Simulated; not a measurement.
# Ag2Si4, PBE: a self-consistent calculation at fixed positions

Program: an electronic-structure code (development build), plane waves with its own PAW datasets. The cell is a known structure type with other elements put in, then strained and with its atoms displaced. It was generated, and needn't be a real material.

## Input

Lengths are in Å, energies in eV and positions fractional. Keys for the starting density, mixing and convergence are left out.

```yaml
crystal:
  lattice:
    - [0.037469, 0.010329, 5.051884]
    - [3.130123, -3.074935, 2.542575]
    - [3.065317, 3.047598, -2.496649]
  atoms:
    - { symbol: Ag, position: [0.250805, 0.947009, 0.979383] }
    - { symbol: Ag, position: [0.754908, 0.021276, 0.991862] }
    - { symbol: Si, position: [0.681943, 0.509432, 0.87565] }
    - { symbol: Si, position: [0.187853, 0.186249, 0.526087] }
    - { symbol: Si, position: [0.330439, 0.504705, 0.178376] }
    - { symbol: Si, position: [0.790699, 0.835176, 0.504755] }
kpoints:
  mp_grid: { grid: [5, 4, 4], shift: [0.5, 0.5, 0.5] }
magnetization:
  spin_polarized: false
scf:
  occupations: { method: fermi_dirac }
  lower_state_search: "off"
hamiltonian:
  pseudopotentials: { kind: paw }
  xc: pbe
basis:
  ecutwfc: 420
```

## Result

- Free energy: -17719.3205 eV per cell, -2953.2201 eV per atom (its zero depends on the PAW datasets)
- Energy extrapolated to zero smearing: -17719.2735 eV per cell
- Valence electrons: 54
- k-points at the start of the run: 40
- Spin: not polarised

Electrons near each atom are the smooth valence density's integral over a sphere (radii in Å: Ag 1.40, Si 1.40). The spheres may overlap, only waves up to 11 Å⁻¹ are summed, and the values aren't ionic charges.

| Atom | Electrons |
|---|---|
| Ag 1 | 18.67 |
| Ag 2 | 18.65 |
| Si 3 | 3.30 |
| Si 4 | 3.17 |
| Si 5 | 3.19 |
| Si 6 | 3.26 |

Long-wave Fourier components of the smooth valence density, as its integral over the cell times exp(-iG·r), in electrons:

| h k l | d, Å | Re | Im |
|---|---|---|---|
| 0 1 0 | 4.378 | 27.4 | 3.06 |
| 0 0 1 | 4.339 | 28.7 | 2.78 |
| 1 1 0 | 3.944 | 6.18 | 0.45 |
| 1 0 0 | 3.907 | -0.11 | 0.14 |
| 1 1 -1 | 3.891 | 6.67 | 0.02 |
| 1 0 -1 | 3.887 | -0.43 | 0.08 |
| 0 1 1 | 3.097 | 22.1 | 5.13 |
| 0 1 -1 | 3.066 | 22.7 | 0.05 |
| 2 1 -1 | 2.526 | -19.3 | 0.79 |
| 1 2 0 | 2.444 | 8.42 | 1.88 |
| 1 1 1 | 2.434 | 7.30 | 0.76 |
| 1 2 -1 | 2.424 | 10.2 | 0.88 |
| 1 -1 -1 | 2.420 | -6.40 | 0.89 |
| 1 0 1 | 2.418 | 0.07 | 0.25 |

This state isn't known to be the ground state.
